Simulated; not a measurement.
# Ru3NiIn4Eu4, a composed functional +U: a self-consistent calculation at fixed positions

Program: an electronic-structure code (development build), plane waves with its own PAW datasets. The cell is a crystal's, with a point defect. It was generated, and needn't be a real material.

## Input

Lengths are in Å, energies in eV and positions fractional. Keys for the starting density, mixing and convergence are left out.

```yaml
crystal:
  lattice:
    - [7.396518, 0.005164, -0.001435]
    - [0.003084, 4.405174, -0.002771]
    - [-0.001637, -0.005295, 8.418474]
  symmetry: { detect: false, time_reversal: true }
  atoms:
    - { symbol: Ru, position: [0.165219, 0.238172, 0.043853] }
    - { symbol: Ru, position: [0.37707, 0.774077, 0.582228] }
    - { symbol: Ni, position: [0.633352, 0.290094, 0.463324] }
    - { symbol: Ru, position: [0.836907, 0.768472, 0.962572] }
    - { symbol: In, position: [0.254593, 0.207921, 0.411811] }
    - { symbol: In, position: [0.228965, 0.82067, 0.863082] }
    - { symbol: In, position: [0.816907, 0.260962, 0.119248] }
    - { symbol: In, position: [0.74537, 0.767298, 0.601504] }
    - { symbol: Eu, position: [0.035171, 0.258701, 0.687541] }
    - { symbol: Eu, position: [0.443129, 0.722882, 0.211917] }
    - { symbol: Eu, position: [0.567067, 0.253127, 0.814619] }
    - { symbol: Eu, position: [0.984447, 0.713405, 0.311135] }
kpoints:
  mp_grid: { grid: [3, 4, 2], shift: [0.5, 0.0, 0.0] }
magnetization:
  spin_polarized: false
scf:
  occupations: { method: fermi_dirac }
hamiltonian:
  pseudopotentials: { kind: paw }
  xc:
    exchange: { pbe: { weight: 1.0, kappa: 1.148, mu: 0.236 } }
    correlation: pbesol
  hubbard:
    projectors: all-electron-ortho-atomic
    sites:
      - { species: Eu, l: f, u_eff: 7.44 }
      - { species: Ru, l: d, u_eff: 3.78 }
basis:
  ecutwfc: 420
```

## Result

- Free energy: -81246.9330 eV per cell, -6770.5778 eV per atom (its zero depends on the PAW datasets)
- Energy extrapolated to zero smearing: -81246.7609 eV per cell
- Valence electrons: 186
- k-points at the start of the run: 14
- Spin: not polarised

Electrons near each atom are the smooth valence density's integral over a sphere (radii in Å: Ru 1.40, Ni 1.38, In 1.40, Eu 1.40). The spheres may overlap, only waves up to 11 Å⁻¹ are summed, and the values aren't ionic charges.

| Atom | Electrons |
|---|---|
| Ru 1 | 15.17 |
| Ru 2 | 15.19 |
| Ni 3 | 17.40 |
| Ru 4 | 15.14 |
| In 5 | 11.75 |
| In 6 | 11.79 |
| In 7 | 11.79 |
| In 8 | 11.74 |
| Eu 9 | 14.68 |
| Eu 10 | 14.54 |
| Eu 11 | 14.60 |
| Eu 12 | 14.66 |

Eigenvalues of the Hubbard occupation matrices (for one spin):

- Ru 1 4d: 0.73 0.75 0.78 0.80 0.82
- Ru 2 4d: 0.72 0.75 0.78 0.80 0.83
- Ru 4 4d: 0.74 0.76 0.77 0.80 0.81
- Eu 9 4f: 0.01 0.01 0.01 0.01 1.00 1.00 1.00
- Eu 10 4f: 0.01 0.01 0.01 0.01 1.00 1.00 1.00
- Eu 11 4f: 0.01 0.01 0.01 0.01 1.00 1.00 1.00
- Eu 12 4f: 0.01 0.01 0.01 0.01 1.00 1.00 1.00

Long-wave Fourier components of the smooth valence density, as its integral over the cell times exp(-iG·r), in electrons:

| h k l | d, Å | Re | Im |
|---|---|---|---|
| 0 0 1 | 8.418 | -6.04 | 3.78 |
| 1 0 0 | 7.396 | 0.65 | 0.48 |
| 1 0 -1 | 5.558 | 20.9 | 2.88 |
| 1 0 1 | 5.555 | 17.8 | -4.91 |
| 0 1 0 | 4.405 | 1.77 | -3.91 |
| 0 0 2 | 4.209 | 11.8 | -2.28 |
| 0 1 -1 | 3.905 | -0.79 | -6.82 |
| 0 1 1 | 3.901 | 9.34 | 9.59 |
| 1 1 0 | 3.787 | 3.80 | -10.2 |
| 1 -1 0 | 3.782 | -1.07 | -7.78 |
| 2 0 0 | 3.698 | -7.63 | -2.52 |
| 1 0 -2 | 3.659 | -6.55 | 10.7 |
| 1 0 2 | 3.658 | 1.80 | 5.19 |
| 1 1 -1 | 3.455 | -6.76 | -0.37 |

This state isn't known to be the ground state.
